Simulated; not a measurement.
# Cu4Ga4O8, PBE +U: a self-consistent calculation at fixed positions

Program: an electronic-structure code (development build), plane waves with its own PAW datasets. The cell matches entry 4342352 of the Crystallography Open Database, at 1.017 times its volume per atom.

## Input

Lengths are in Å, energies in eV and positions fractional. Keys for the starting density, mixing and convergence are left out.

```yaml
crystal:
  lattice:
    - [5.49113262, 0.0, 0.0]
    - [0.0, 6.6477719, 0.0]
    - [0.0, 0.0, 5.30420417]
  atoms:
    - { symbol: Cu, position: [0.4414, 0.1285, 0.5046] }
    - { symbol: Cu, position: [0.5586, 0.8715, 0.0046] }
    - { symbol: Cu, position: [0.0586, 0.6285, 0.0046] }
    - { symbol: Cu, position: [0.9414, 0.3715, 0.5046] }
    - { symbol: Ga, position: [0.0782, 0.1233, 0.0] }
    - { symbol: Ga, position: [0.9218, 0.8767, 0.5] }
    - { symbol: Ga, position: [0.4218, 0.6233, 0.5] }
    - { symbol: Ga, position: [0.5782, 0.3767, 0.0] }
    - { symbol: O, position: [0.4071, 0.1408, 0.9094] }
    - { symbol: O, position: [0.5929, 0.8592, 0.4094] }
    - { symbol: O, position: [0.0929, 0.6408, 0.4094] }
    - { symbol: O, position: [0.9071, 0.3592, 0.9094] }
    - { symbol: O, position: [0.4418, 0.6002, 0.8488] }
    - { symbol: O, position: [0.5582, 0.3998, 0.3488] }
    - { symbol: O, position: [0.0582, 0.1002, 0.3488] }
    - { symbol: O, position: [0.9418, 0.8998, 0.8488] }
kpoints:
  mp_grid: { grid: [4, 3, 4], shift: [0.0, 0.0, 0.5] }
magnetization:
  spin_polarized: true
scf:
  occupations: { method: fermi_dirac }
hamiltonian:
  pseudopotentials: { kind: paw }
  xc: pbe
  hubbard:
    projectors: all-electron-ortho-atomic
    sites: [{ species: Cu, l: d, u_eff: 3.68 }]
basis:
  ecutwfc: 420
```

## Result

- Free energy: -46169.7255 eV per cell, -2885.6078 eV per atom (its zero depends on the PAW datasets)
- Energy extrapolated to zero smearing: -46169.7089 eV per cell
- Valence electrons: 176
- k-points at the start of the run: 12
- Spin: collinear, with every site's spin moment under 0.01 μB

Electrons near each atom are the smooth valence density's integral over a sphere (radii in Å: Cu 1.40, Ga 1.40, O 0.95). The spheres may overlap, only waves up to 11 Å⁻¹ are summed, and the values aren't ionic charges.

| Atom | Electrons |
|---|---|
| Cu 1 | 18.56 |
| Cu 2 | 18.56 |
| Cu 3 | 18.56 |
| Cu 4 | 18.56 |
| Ga 5 | 13.16 |
| Ga 6 | 13.16 |
| Ga 7 | 13.16 |
| Ga 8 | 13.16 |
| O 9 | 5.72 |
| O 10 | 5.72 |
| O 11 | 5.72 |
| O 12 | 5.72 |
| O 13 | 5.72 |
| O 14 | 5.72 |
| O 15 | 5.72 |
| O 16 | 5.72 |

Long-wave Fourier components of the smooth valence density, as the integral over the cell of the density times exp(-iG·r), in electrons:

| h k l | d, Å | Re | Im |
|---|---|---|---|
| 1 1 0 | 4.234 | -11.5 | 0.00 |
| 1 -1 0 | 4.234 | -11.5 | 0.00 |
| 0 1 1 | 4.146 | 0.06 | 12.0 |
| 0 1 -1 | 4.146 | -0.06 | 12.0 |
| 0 2 0 | 3.324 | 0.22 | 0.00 |
| 1 1 1 | 3.309 | -0.51 | 0.05 |
| 1 1 -1 | 3.309 | 0.51 | 0.05 |
| 1 -1 1 | 3.309 | -0.51 | 0.05 |
| 1 -1 -1 | 3.309 | 0.51 | 0.05 |
| 1 2 0 | 2.844 | -52.3 | 0.00 |
| 1 -2 0 | 2.844 | 52.3 | 0.00 |
| 2 0 0 | 2.746 | 79.9 | 0.00 |
| 0 0 2 | 2.652 | 90.3 | 27.3 |
| 2 1 0 | 2.538 | 12.2 | 0.00 |

This state isn't known to be the ground state.
